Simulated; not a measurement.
# BaTiO3, a composed functional: a self-consistent calculation at fixed positions

Program: an electronic-structure code (development build), plane waves with its own PAW datasets. The cell matches entry 2100860 of the Crystallography Open Database, at 1.032 times its volume per atom.

## Input

Lengths are in Å, energies in eV and positions fractional. Keys for the starting density, mixing and convergence are left out.

```yaml
crystal:
  lattice:
    - [4.04193341, 0.0, 0.0]
    - [0.0, 4.04193341, 0.0]
    - [0.0, 0.0, 4.06032513]
  atoms:
    - { symbol: Ba, position: [0.0, 0.0, 0.0] }
    - { symbol: Ti, position: [0.5, 0.5, 0.5], spin: 1.0 }
    - { symbol: O, position: [0.5, 0.5, 0.0] }
    - { symbol: O, position: [0.5, 0.0, 0.5] }
    - { symbol: O, position: [0.0, 0.5, 0.5] }
kpoints:
  mp_grid: { grid: [3, 3, 3], shift: [0, 0, 0] }
magnetization:
  spin_polarized: true
scf:
  occupations: { method: gaussian, width: 0.1302 }
hamiltonian:
  pseudopotentials: { kind: paw }
  xc:
    exchange: pbe
    correlation: pbe
    exx: { coeff: 0.237, omega: 0.283 }
basis:
  ecutwfc: 420
```

## Result

The hybrid ran on the mesh above. Its free energy and density were then corrected to a 5×5×5 mesh, by adding the change that a PBE run showed between the two meshes.

- Free energy: -10163.0796 eV per cell, -2032.6159 eV per atom (its zero depends on the PAW datasets)
- Valence electrons: 40
- k-points at the start of the run: 6
- Spin: collinear, with every site's spin moment under 0.01 μB

Electrons near each atom are the smooth valence density's integral over a sphere (radii in Å: Ba 1.40, Ti 1.40, O 0.95). The spheres may overlap, only waves up to 11 Å⁻¹ are summed, and the values aren't ionic charges.

| Atom | Electrons |
|---|---|
| Ba 1 | 7.41 |
| Ti 2 | 11.41 |
| O 3 | 5.72 |
| O 4 | 5.72 |
| O 5 | 5.72 |

Long-wave Fourier components of the smooth valence density, as its integral over the cell times exp(-iG·r), in electrons:

| h k l | d, Å | Re | Im |
|---|---|---|---|
| 0 0 1 | 4.060 | -8.48 | 0.00 |
| 0 1 0 | 4.042 | -8.48 | 0.00 |
| 1 0 0 | 4.042 | -8.48 | 0.00 |
| 0 1 1 | 2.865 | 5.53 | 0.00 |
| 0 1 -1 | 2.865 | 5.53 | 0.00 |
| 1 0 1 | 2.865 | 5.53 | 0.00 |
| 1 0 -1 | 2.865 | 5.53 | 0.00 |
| 1 1 0 | 2.858 | 5.51 | 0.00 |
| 1 -1 0 | 2.858 | 5.51 | 0.00 |
| 1 1 1 | 2.337 | 7.28 | 0.00 |
| 1 1 -1 | 2.337 | 7.28 | 0.00 |
| 1 -1 1 | 2.337 | 7.28 | 0.00 |
| 1 -1 -1 | 2.337 | 7.28 | 0.00 |
| 0 0 2 | 2.030 | 15.1 | 0.00 |

This state isn't known to be the ground state.
